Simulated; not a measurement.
# AuNiF6, r2SCAN: a self-consistent calculation at fixed positions

Program: an electronic-structure code (development build), plane waves with its own PAW datasets. The cell is disordered. It was generated, and needn't be a real material.

## Input

Lengths are in Å, energies in eV and positions fractional. Keys for the starting density, mixing and convergence are left out.

```yaml
crystal:
  lattice:
    - [5.022375, 0.582607, -0.136211]
    - [0.437498, 4.633387, -0.775502]
    - [-0.659998, 0.337164, 4.30774]
  atoms:
    - { symbol: Au, position: [0.499028, 0.452417, 0.673962] }
    - { symbol: Ni, position: [0.413854, 0.015393, 0.110215] }
    - { symbol: F, position: [0.694002, 0.904115, 0.623964] }
    - { symbol: F, position: [0.907377, 0.104598, 0.997986] }
    - { symbol: F, position: [0.992374, 0.910757, 0.392722] }
    - { symbol: F, position: [0.8532, 0.707903, 0.006272] }
    - { symbol: F, position: [0.237603, 0.569859, 0.137975] }
    - { symbol: F, position: [0.029486, 0.361254, 0.748764] }
kpoints:
  mp_grid: { grid: [4, 4, 4], shift: [0.5, 0.0, 0.5] }
magnetization:
  spin_polarized: false
scf:
  occupations: { method: fermi_dirac }
  lower_state_search: "off"
hamiltonian:
  pseudopotentials: { kind: paw }
  xc: r2scan
basis:
  ecutwfc: 500
```

## Result

- Free energy: -23846.4670 eV per cell, -2980.8084 eV per atom (its zero depends on the PAW datasets)
- Energy extrapolated to zero smearing: -23846.2313 eV per cell
- Valence electrons: 79
- k-points at the start of the run: 32
- Spin: not polarised

Electrons near each atom are the smooth valence density's integral over a sphere (radii in Å: Au 1.40, Ni 1.38, F 0.96). The spheres may overlap, only waves up to 11 Å⁻¹ are summed, and the values aren't ionic charges.

| Atom | Electrons |
|---|---|
| Au 1 | 17.39 |
| Ni 2 | 16.58 |
| F 3 | 6.54 |
| F 4 | 6.50 |
| F 5 | 6.47 |
| F 6 | 6.49 |
| F 7 | 6.56 |
| F 8 | 6.51 |

Long-wave Fourier components of the smooth valence density, as its integral over the cell times exp(-iG·r), in electrons:

| h k l | d, Å | Re | Im |
|---|---|---|---|
| 1 0 0 | 4.889 | -8.87 | -0.92 |
| 0 1 0 | 4.603 | 5.01 | 0.99 |
| 0 0 1 | 4.299 | 11.9 | 5.07 |
| 1 1 0 | 3.738 | -2.24 | 8.14 |
| 1 0 -1 | 3.501 | 13.4 | -2.15 |
| 0 1 -1 | 3.253 | 0.42 | 18.3 |
| 1 1 -1 | 3.093 | -13.5 | -12.5 |
| 1 -1 0 | 3.064 | 6.24 | 1.52 |
| 0 1 1 | 3.041 | 16.5 | -18.3 |
| 1 0 1 | 3.011 | -9.20 | -8.19 |
| 1 1 1 | 2.610 | -11.7 | 0.33 |
| 1 -1 -1 | 2.556 | -5.10 | -14.9 |
| 2 0 0 | 2.445 | 16.7 | 14.6 |
| 1 -1 1 | 2.439 | -20.7 | 9.66 |

This state isn't known to be the ground state.
